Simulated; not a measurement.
# Cs2N2O6, Hartree-Fock: a self-consistent calculation at fixed positions

Program: an electronic-structure code (development build), plane waves with its own PAW datasets. The cell matches entry 2106533 of the Crystallography Open Database, at 0.993 times its volume per atom.

## Input

Lengths are in Å, energies in eV and positions fractional. Keys for the starting density, mixing and convergence are left out.

```yaml
crystal:
  lattice:
    - [5.824, 0.0, 0.0]
    - [0.0, 5.131546, 0.0]
    - [0.0, 0.0, 4.966913]
  atoms:
    - { symbol: Cs, position: [0.0, 0.5, 0.59] }
    - { symbol: Cs, position: [0.5, 0.0, 0.41] }
    - { symbol: "N", position: [0.0, 0.0, 0.0] }
    - { symbol: "N", position: [0.5, 0.5, 0.0] }
    - { symbol: O, position: [0.18, 0.0, 0.88] }
    - { symbol: O, position: [0.82, 0.0, 0.88] }
    - { symbol: O, position: [0.68, 0.5, 0.12] }
    - { symbol: O, position: [0.32, 0.5, 0.12] }
    - { symbol: O, position: [0.0, 0.0, 0.24] }
    - { symbol: O, position: [0.5, 0.5, 0.76] }
kpoints:
  mp_grid: { grid: [2, 2, 3], shift: [0, 0, 0] }
magnetization:
  spin_polarized: false
scf:
  occupations: { method: fermi_dirac }
hamiltonian:
  pseudopotentials: { kind: paw }
  xc: hf
basis:
  ecutwfc: 420
```

## Result

The hybrid ran on the mesh above. Its free energy and density were then corrected to a 3×4×4 mesh, by adding the change that a PBE run showed between the two meshes.

- Free energy: -15314.9742 eV per cell, -1531.4974 eV per atom (its zero depends on the PAW datasets)
- Valence electrons: 64
- k-points at the start of the run: 8
- Spin: not polarised

Electrons near each atom are the smooth valence density's integral over a sphere (radii in Å: Cs 1.40, N 1.02, O 0.95). The spheres may overlap, only waves up to 11 Å⁻¹ are summed, and the values aren't ionic charges.

| Atom | Electrons |
|---|---|
| Cs 1 | 6.71 |
| Cs 2 | 6.71 |
| N 3 | 7.28 |
| N 4 | 7.28 |
| O 5 | 6.21 |
| O 6 | 6.21 |
| O 7 | 6.21 |
| O 8 | 6.21 |
| O 9 | 6.25 |
| O 10 | 6.25 |

Long-wave Fourier components of the smooth valence density, as its integral over the cell times exp(-iG·r), in electrons:

| h k l | d, Å | Re | Im |
|---|---|---|---|
| 0 0 1 | 4.967 | 14.5 | 0.00 |
| 1 1 0 | 3.850 | 16.7 | 0.00 |
| 1 -1 0 | 3.850 | 16.7 | 0.00 |
| 1 0 1 | 3.779 | 0.00 | 0.51 |
| 1 0 -1 | 3.779 | 0.00 | -0.51 |
| 0 1 1 | 3.569 | 0.00 | -0.69 |
| 0 1 -1 | 3.569 | 0.00 | 0.69 |
| 1 1 1 | 3.043 | 16.9 | 0.00 |
| 1 1 -1 | 3.043 | 16.9 | 0.00 |
| 1 -1 1 | 3.043 | 16.9 | 0.00 |
| 1 -1 -1 | 3.043 | 16.9 | 0.00 |
| 2 0 0 | 2.912 | 8.22 | 0.00 |
| 0 2 0 | 2.566 | 33.1 | 0.00 |
| 2 0 1 | 2.512 | -5.57 | 0.00 |

This state isn't known to be the ground state.
